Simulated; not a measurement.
# NaO2Rh, r2SCAN with spin-orbit coupling: a self-consistent calculation at fixed positions

Program: an electronic-structure code (development build), plane waves with its own PAW datasets. The cell is strained, with displaced atoms. It was generated, and needn't be a real material.

## Input

Lengths are in Å, energies in eV and positions fractional. Keys for the starting density, mixing and convergence are left out.

```yaml
crystal:
  lattice:
    - [3.14374, 0.006366, 9.7e-05]
    - [-1.566357, 2.718554, -0.003299]
    - [-0.003513, -1.820759, 5.271328]
  atoms:
    - { symbol: Na, position: [0.971318, 0.88216, 0.993623] }
    - { symbol: O, position: [0.259788, 0.528442, 0.714266] }
    - { symbol: O, position: [0.815665, 0.501697, 0.302345] }
    - { symbol: Rh, position: [0.486496, 0.88365, 0.454823], spin: 1, spin_axis: [-0.00063, -0.32648, 0.9452] }
kpoints:
  mp_grid: { grid: [7, 7, 4], shift: [0.5, 0.5, 0.0] }
magnetization:
  noncollinear: true
  spin_orbit: true
scf:
  occupations: { method: fermi_dirac }
hamiltonian:
  pseudopotentials: { kind: paw_fr }
  xc: r2scan
basis:
  ecutwfc: 500
```

## Result

- Free energy: -9032.7278 eV per cell, -2258.1819 eV per atom (its zero depends on the PAW datasets)
- Energy extrapolated to zero smearing: -9032.7221 eV per cell
- Valence electrons: 38
- k-points at the start of the run: 196
- Spin: spinor wavefunctions, with every site's spin moment under 0.01 μB

Electrons near each atom are the smooth valence density's integral over a sphere (radii in Å: Na 1.40, O 0.95, Rh 1.40). The spheres may overlap, only waves up to 11 Å⁻¹ are summed, and the values aren't ionic charges.

| Atom | Electrons |
|---|---|
| Na 1 | 8.57 |
| O 2 | 5.63 |
| O 3 | 5.79 |
| Rh 4 | 16.65 |

Long-wave Fourier components of the smooth valence density, as the integral over the cell of the density times exp(-iG·r), in electrons:

| h k l | d, Å | Re | Im |
|---|---|---|---|
| 0 0 1 | 5.269 | -8.80 | -3.44 |
| 1 0 0 | 2.687 | -1.99 | 0.01 |
| 0 1 -1 | 2.683 | -0.87 | -0.12 |
| 1 -1 0 | 2.678 | -4.41 | 2.72 |
| 0 0 2 | 2.635 | 7.16 | 6.28 |
| 1 0 -1 | 2.579 | 7.47 | 0.49 |
| 0 1 0 | 2.571 | 3.48 | 11.1 |
| 1 -1 1 | 2.571 | 7.33 | -5.05 |
| 0 1 -2 | 2.244 | 17.9 | 4.81 |
| 1 0 1 | 2.243 | 19.0 | 2.34 |
| 1 -1 -1 | 2.238 | 16.3 | -10.2 |
| 1 0 -2 | 2.066 | 1.38 | 3.57 |
| 1 -1 2 | 2.062 | 2.16 | -3.05 |
| 0 1 1 | 2.060 | 1.36 | -2.26 |

This state isn't known to be the ground state.
